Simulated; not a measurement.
# PtCoF6, a composed functional: a self-consistent calculation at fixed positions

Program: an electronic-structure code (development build), plane waves with its own PAW datasets. The cell is strained, with displaced atoms. It was generated, and needn't be a real material.

## Input

Lengths are in Å, energies in eV and positions fractional. Keys for the starting density, mixing and convergence are left out.

```yaml
crystal:
  lattice:
    - [4.941147, -0.05585, -0.02621]
    - [-2.518942, 4.40694, -0.141054]
    - [0.008115, -3.083225, 4.718395]
  atoms:
    - { symbol: Pt, position: [0.984605, 0.982287, 0.970894] }
    - { symbol: Co, position: [0.534116, 0.049293, 0.52368] }
    - { symbol: F, position: [0.239462, 0.902369, 0.779082] }
    - { symbol: F, position: [0.893565, 0.154511, 0.761849] }
    - { symbol: F, position: [0.634159, 0.523193, 0.748417] }
    - { symbol: F, position: [0.760157, 0.117923, 0.265228] }
    - { symbol: F, position: [0.130776, 0.891285, 0.262409] }
    - { symbol: F, position: [0.360694, 0.462747, 0.26148] }
kpoints:
  mp_grid: { grid: [5, 5, 4], shift: [0.5, 0.5, 0.5] }
magnetization:
  spin_polarized: false
scf:
  occupations: { method: fermi_dirac }
  lower_state_search: "off"
hamiltonian:
  pseudopotentials: { kind: paw }
  xc: { exchange: r2scan, correlation: pbe }
basis:
  ecutwfc: 500
```

## Result

- Free energy: -22518.1757 eV per cell, -2814.7720 eV per atom (its zero depends on the PAW datasets)
- Energy extrapolated to zero smearing: -22518.1078 eV per cell
- Valence electrons: 77
- k-points at the start of the run: 50
- Spin: not polarised

Electrons near each atom are the smooth valence density's integral over a sphere (radii in Å: Pt 1.40, Co 1.39, F 0.96). The spheres may overlap, only waves up to 11 Å⁻¹ are summed, and the values aren't ionic charges.

| Atom | Electrons |
|---|---|
| Pt 1 | 18.32 |
| Co 2 | 16.86 |
| F 3 | 6.92 |
| F 4 | 6.78 |
| F 5 | 6.96 |
| F 6 | 6.78 |
| F 7 | 6.71 |
| F 8 | 6.79 |

Long-wave Fourier components of the smooth valence density, as the integral over the cell of the density times exp(-iG·r), in electrons:

| h k l | d, Å | Re | Im |
|---|---|---|---|
| 0 0 1 | 4.607 | -0.63 | 4.42 |
| 0 1 -1 | 4.254 | 1.28 | 2.78 |
| 1 -1 0 | 4.114 | 1.80 | -2.23 |
| 1 0 0 | 4.020 | 1.19 | 3.36 |
| 1 -1 1 | 3.719 | 30.1 | 0.34 |
| 1 0 -1 | 3.700 | 31.4 | -3.18 |
| 0 1 0 | 3.581 | 30.2 | -5.01 |
| 0 1 -2 | 2.809 | 17.2 | -3.31 |
| 1 -1 -1 | 2.672 | 15.7 | 0.64 |
| 1 0 1 | 2.627 | 15.6 | -1.75 |
| 1 -2 1 | 2.535 | 11.5 | 2.93 |
| 1 1 -1 | 2.485 | 3.02 | -5.15 |
| 2 -1 0 | 2.470 | 4.59 | -1.08 |
| 1 0 -2 | 2.367 | -5.56 | -3.66 |

This state isn't known to be the ground state. Spin polarisation was switched off, and a magnetic state may lie much lower.
